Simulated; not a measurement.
# Br4Rb2F2Cu, r2SCAN: a self-consistent calculation at fixed positions

Program: an electronic-structure code (development build), plane waves with its own PAW datasets. The cell is a known structure type with other elements put in, at an estimated volume. It was generated, and needn't be a real material.

## Input

Lengths are in Å, energies in eV and positions fractional. Keys for the starting density, mixing and convergence are left out.

```yaml
crystal:
  lattice:
    - [-3.88718504, 3.88718504, 4.17052323]
    - [3.88718504, -3.88718504, 4.17052323]
    - [3.88718504, 3.88718504, -4.17052323]
  atoms:
    - { symbol: Br, position: [0.2043, 0.2043, 0.4086] }
    - { symbol: Br, position: [0.2043, 0.7957, 0.0] }
    - { symbol: Br, position: [0.7957, 0.7957, 0.5914] }
    - { symbol: Br, position: [0.7957, 0.2043, 0.0] }
    - { symbol: Rb, position: [0.25, 0.75, 0.5] }
    - { symbol: Rb, position: [0.75, 0.25, 0.5] }
    - { symbol: F, position: [0.3473, 0.3473, 0.0] }
    - { symbol: F, position: [0.6527, 0.6527, 0.0] }
    - { symbol: Cu, position: [0.0, 0.0, 0.0] }
kpoints:
  mp_grid: { grid: [3, 3, 4], shift: [0.5, 0.5, 0.5] }
magnetization:
  spin_polarized: false
scf:
  occupations: { method: fermi_dirac }
  lower_state_search: "off"
hamiltonian:
  pseudopotentials: { kind: paw }
  xc: r2scan
basis:
  ecutwfc: 500
```

## Result

- Free energy: -25981.8635 eV per cell, -2886.8737 eV per atom (its zero depends on the PAW datasets)
- Energy extrapolated to zero smearing: -25981.7467 eV per cell
- Valence electrons: 79
- k-points at the start of the run: 12
- Spin: not polarised

Electrons near each atom are the smooth valence density's integral over a sphere (radii in Å: Br 1.40, Rb 1.40, F 0.96, Cu 1.40). The spheres may overlap, only waves up to 11 Å⁻¹ are summed, and the values aren't ionic charges.

| Atom | Electrons |
|---|---|
| Br 1 | 6.13 |
| Br 2 | 6.13 |
| Br 3 | 6.13 |
| Br 4 | 6.13 |
| Rb 5 | 7.46 |
| Rb 6 | 7.46 |
| F 7 | 6.51 |
| F 8 | 6.51 |
| Cu 9 | 18.93 |

Long-wave Fourier components of the smooth valence density, as its integral over the cell times exp(-iG·r), in electrons:

| h k l | d, Å | Re | Im |
|---|---|---|---|
| 0 1 0 | 5.687 | 15.8 | 0.00 |
| 0 1 -1 | 5.687 | 15.8 | 0.00 |
| 1 0 0 | 5.687 | 15.8 | 0.00 |
| 1 0 -1 | 5.687 | 15.8 | 0.00 |
| 0 0 1 | 5.497 | 18.8 | 0.00 |
| 1 -1 0 | 5.497 | 18.8 | 0.00 |
| 1 1 -1 | 4.170 | 17.9 | 0.00 |
| 1 -1 -1 | 3.887 | 25.1 | 0.00 |
| 1 -1 1 | 3.887 | 25.1 | 0.00 |
| 0 2 -1 | 3.323 | 21.5 | 0.00 |
| 1 1 -2 | 3.323 | 21.5 | 0.00 |
| 2 0 -1 | 3.323 | 21.5 | 0.00 |
| 1 1 0 | 3.323 | 21.5 | 0.00 |
| 0 1 1 | 3.209 | 5.14 | 0.00 |

This state isn't known to be the ground state.
